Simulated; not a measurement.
# Ta2I4O2, a composed functional: a self-consistent calculation at fixed positions

Program: an electronic-structure code (development build), plane waves with its own PAW datasets. The cell is a crystal's, with a point defect. It was generated, and needn't be a real material.

## Input

Lengths are in Å, energies in eV and positions fractional. Keys for the starting density, mixing and convergence are left out.

```yaml
crystal:
  lattice:
    - [0.022875, 3.836803, 0.058596]
    - [7.635253, -1.873085, -0.0785]
    - [2.020169, -0.097536, -7.08523]
  atoms:
    - { symbol: Ta, position: [0.98509, 0.994343, 0.702879] }
    - { symbol: I, position: [0.993821, 0.000516, 0.309733] }
    - { symbol: I, position: [0.13485, 0.255493, 0.930795] }
    - { symbol: I, position: [0.874535, 0.74621, 0.064768] }
    - { symbol: I, position: [0.131174, 0.312184, 0.41433] }
    - { symbol: Ta, position: [0.848304, 0.687066, 0.594334] }
    - { symbol: O, position: [0.478694, 0.98599, 0.701161] }
    - { symbol: O, position: [0.483744, 0.998278, 0.294119] }
kpoints:
  mp_grid: { grid: [5, 3, 3], shift: [0.5, 0.0, 0.0] }
magnetization:
  spin_polarized: false
scf:
  occupations: { method: fermi_dirac }
  lower_state_search: "off"
hamiltonian:
  pseudopotentials: { kind: paw }
  xc:
    exchange: { pbe: { weight: 1.0, kappa: 0.495, mu: 0.2607 } }
    correlation: lda
basis:
  ecutwfc: 420
```

## Result

- Free energy: -51641.5667 eV per cell, -6455.1958 eV per atom (its zero depends on the PAW datasets)
- Energy extrapolated to zero smearing: -51641.4716 eV per cell
- Valence electrons: 106
- k-points at the start of the run: 23
- Spin: not polarised

Electrons near each atom are the smooth valence density's integral over a sphere (radii in Å: Ta 1.40, I 1.40, O 0.95). The spheres may overlap, only waves up to 11 Å⁻¹ are summed, and the values aren't ionic charges.

| Atom | Electrons |
|---|---|
| Ta 1 | 11.66 |
| I 2 | 15.64 |
| I 3 | 15.18 |
| I 4 | 15.17 |
| I 5 | 15.23 |
| Ta 6 | 10.95 |
| O 7 | 5.82 |
| O 8 | 5.87 |

Long-wave Fourier components of the smooth valence density, as the integral over the cell of the density times exp(-iG·r), in electrons:

| h k l | d, Å | Re | Im |
|---|---|---|---|
| 0 1 0 | 7.339 | 26.9 | -2.83 |
| 0 0 1 | 7.070 | -6.53 | -4.53 |
| 0 1 1 | 6.003 | -5.53 | 0.53 |
| 0 1 -1 | 4.500 | -3.08 | 5.95 |
| 1 0 0 | 3.729 | 38.8 | -2.65 |
| 0 2 1 | 3.711 | -13.7 | -5.35 |
| 1 -1 0 | 3.693 | 35.7 | 3.86 |
| 0 2 0 | 3.670 | -8.47 | 4.68 |
| 0 1 2 | 3.605 | 7.31 | -0.57 |
| 0 0 2 | 3.535 | 1.11 | 6.49 |
| 1 -1 -1 | 3.417 | 1.56 | -1.20 |
| 1 0 1 | 3.356 | -0.67 | -2.80 |
| 1 0 -1 | 3.243 | 1.27 | 6.08 |
| 1 -1 1 | 3.146 | 5.39 | -6.70 |

This state isn't known to be the ground state.
